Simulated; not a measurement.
# OSnC5NH13, r2SCAN: a self-consistent calculation at fixed positions

Program: an electronic-structure code (development build), plane waves with its own PAW datasets. The system is an isolated atom, molecule or cluster in a periodic box.

## Input

Lengths are in Å, energies in eV and positions fractional. Keys for the starting density, mixing and convergence are left out.

```yaml
crystal:
  lattice:
    - [13.484808, 0.0, 0.0]
    - [0.0, 15.141473, 0.0]
    - [0.0, 0.0, 14.405947]
  atoms:
    - { symbol: O, position: [0.384788931, 0.602905633, 0.578755726] }
    - { symbol: Sn, position: [0.49203895, 0.558670751, 0.488597858] }
    - { symbol: C, position: [0.429241693, 0.45629305, 0.398410533] }
    - { symbol: "N", position: [0.389383165, 0.547081021, 0.655160582] }
    - { symbol: C, position: [0.512959566, 0.395544198, 0.364981642] }
    - { symbol: C, position: [0.537287459, 0.326805119, 0.416913792] }
    - { symbol: C, position: [0.615525357, 0.50271732, 0.569293173] }
    - { symbol: C, position: [0.549266798, 0.663832536, 0.403943339] }
    - { symbol: H, position: [0.377743632, 0.415037948, 0.435185922] }
    - { symbol: H, position: [0.397678186, 0.489038306, 0.33961441] }
    - { symbol: H, position: [0.320848055, 0.546518985, 0.681023614] }
    - { symbol: H, position: [0.43444462, 0.583289613, 0.699667472] }
    - { symbol: H, position: [0.548383942, 0.408815377, 0.300332528] }
    - { symbol: H, position: [0.498931341, 0.313547808, 0.480083671] }
    - { symbol: H, position: [0.592854599, 0.285743301, 0.395067778] }
    - { symbol: H, position: [0.630755576, 0.437475759, 0.541950706] }
    - { symbol: H, position: [0.594644018, 0.497425206, 0.637241372] }
    - { symbol: H, position: [0.679151945, 0.544400628, 0.556496139] }
    - { symbol: H, position: [0.558421554, 0.643919913, 0.334037911] }
    - { symbol: H, position: [0.488229902, 0.714256699, 0.404783261] }
    - { symbol: H, position: [0.614029465, 0.689070628, 0.43177848] }
kpoints:
  mp_grid: { grid: [1, 1, 1], shift: [0.0, 0.0, 0.0] }
magnetization:
  spin_polarized: false
scf:
  occupations: { method: fixed }
  lower_state_search: "off"
hamiltonian:
  pseudopotentials: { kind: paw }
  xc: r2scan
basis:
  ecutwfc: 500
```

## Result

- Free energy: -8455.6877 eV per cell, -402.6518 eV per atom (its zero depends on the PAW datasets)
- Valence electrons: 58
- k-points at the start of the run: 1
- Spin: not polarised

Electrons near each atom are the smooth valence density's integral over a sphere (radii in Å: O 0.95, Sn 1.40, C 1.06, N 1.02, H 0.66). The spheres may overlap, only waves up to 11 Å⁻¹ are summed, and the values aren't ionic charges.

| Atom | Electrons |
|---|---|
| O 1 | 5.85 |
| Sn 2 | 12.52 |
| C 3 | 4.47 |
| N 4 | 5.56 |
| C 5 | 4.64 |
| C 6 | 4.72 |
| C 7 | 4.50 |
| C 8 | 4.50 |
| H 9 | 0.89 |
| H 10 | 0.90 |
| H 11 | 1.02 |
| H 12 | 0.94 |
| H 13 | 0.91 |
| H 14 | 0.90 |
| H 15 | 0.96 |
| H 16 | 0.88 |
| H 17 | 0.96 |
| H 18 | 0.88 |
| H 19 | 0.91 |
| H 20 | 0.83 |
| H 21 | 0.94 |

Long-wave Fourier components of the smooth valence density, as its integral over the cell times exp(-iG·r), in electrons:

| h k l | d, Å | Re | Im |
|---|---|---|---|
| 0 1 0 | 15.142 | -45.8 | 6.70 |
| 0 0 1 | 14.406 | -46.4 | -3.36 |
| 1 0 0 | 13.485 | -49.6 | -3.12 |
| 0 1 1 | 10.437 | 31.3 | -6.34 |
| 0 1 -1 | 10.437 | 41.9 | -5.59 |
| 1 1 0 | 10.070 | 41.7 | -1.23 |
| 1 -1 0 | 10.070 | 35.8 | 9.12 |
| 1 0 1 | 9.845 | 44.1 | 6.60 |
| 1 0 -1 | 9.845 | 35.7 | -3.92 |
| 1 1 1 | 8.254 | -31.7 | 3.85 |
| 1 1 -1 | 8.254 | -35.0 | 1.74 |
| 1 -1 1 | 8.254 | -35.8 | -11.1 |
| 1 -1 -1 | 8.254 | -22.2 | -2.53 |
| 0 2 0 | 7.571 | 20.8 | -11.6 |

This state isn't known to be the ground state.
